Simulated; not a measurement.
# Pt2Mn2Sb2, a composed functional: a self-consistent calculation at fixed positions

Program: an electronic-structure code (development build), plane waves with its own PAW datasets. The cell is a crystal's, with a point defect. It was generated, and needn't be a real material.

## Input

Lengths are in Å, energies in eV and positions fractional. Keys for the starting density, mixing and convergence are left out.

```yaml
crystal:
  lattice:
    - [-6.306259, 3.277544, 3.168236]
    - [3.115139, -0.009599, 3.101853]
    - [3.054092, 3.028022, 0.051447]
  atoms:
    - { symbol: Pt, position: [0.111309, 0.402009, 0.333108] }
    - { symbol: Mn, position: [0.619128, 0.850763, 0.93989] }
    - { symbol: Pt, position: [0.266016, 0.801885, 0.736656] }
    - { symbol: Mn, position: [0.734392, 0.272411, 0.22384] }
    - { symbol: Sb, position: [0.023841, 0.03566, 0.044966] }
    - { symbol: Sb, position: [0.521504, 0.501685, 0.531171] }
kpoints:
  mp_grid: { grid: [3, 5, 5], shift: [0.0, 0.5, 0.5] }
magnetization:
  spin_polarized: false
scf:
  occupations: { method: fermi_dirac }
  lower_state_search: "off"
hamiltonian:
  pseudopotentials: { kind: paw }
  xc: { exchange: { rpbe: 0.31, b88: 0.69 }, correlation: pbe }
basis:
  ecutwfc: 420
```

## Result

- Free energy: -45920.9263 eV per cell, -7653.4877 eV per atom (its zero depends on the PAW datasets)
- Energy extrapolated to zero smearing: -45920.7842 eV per cell
- Valence electrons: 96
- k-points at the start of the run: 38
- Spin: not polarised

Electrons near each atom are the smooth valence density's integral over a sphere (radii in Å: Pt 1.40, Mn 1.40, Sb 1.40). The spheres may overlap, only waves up to 11 Å⁻¹ are summed, and the values aren't ionic charges.

| Atom | Electrons |
|---|---|
| Pt 1 | 17.26 |
| Mn 2 | 14.70 |
| Pt 3 | 16.95 |
| Mn 4 | 14.24 |
| Sb 5 | 13.28 |
| Sb 6 | 13.18 |

Long-wave Fourier components of the smooth valence density, as its integral over the cell times exp(-iG·r), in electrons:

| h k l | d, Å | Re | Im |
|---|---|---|---|
| 1 0 0 | 7.362 | -0.76 | -3.69 |
| 1 -1 -1 | 3.723 | -5.22 | 5.29 |
| 0 1 0 | 3.720 | -1.35 | 0.49 |
| 2 0 0 | 3.681 | -1.09 | -29.6 |
| 0 0 1 | 3.655 | 5.14 | -6.34 |
| 1 -1 0 | 3.589 | -5.08 | 17.5 |
| 0 1 1 | 3.575 | -3.20 | 19.3 |
| 1 0 -1 | 3.496 | -6.41 | 27.2 |
| 2 -1 -1 | 3.117 | 18.4 | -0.78 |
| 1 1 0 | 3.104 | 16.6 | -10.9 |
| 1 0 1 | 3.089 | 17.8 | -4.09 |
| 2 -1 0 | 2.888 | -0.95 | 5.32 |
| 1 1 1 | 2.872 | 0.78 | 0.69 |
| 2 0 -1 | 2.821 | 8.11 | -2.62 |

This state isn't known to be the ground state.
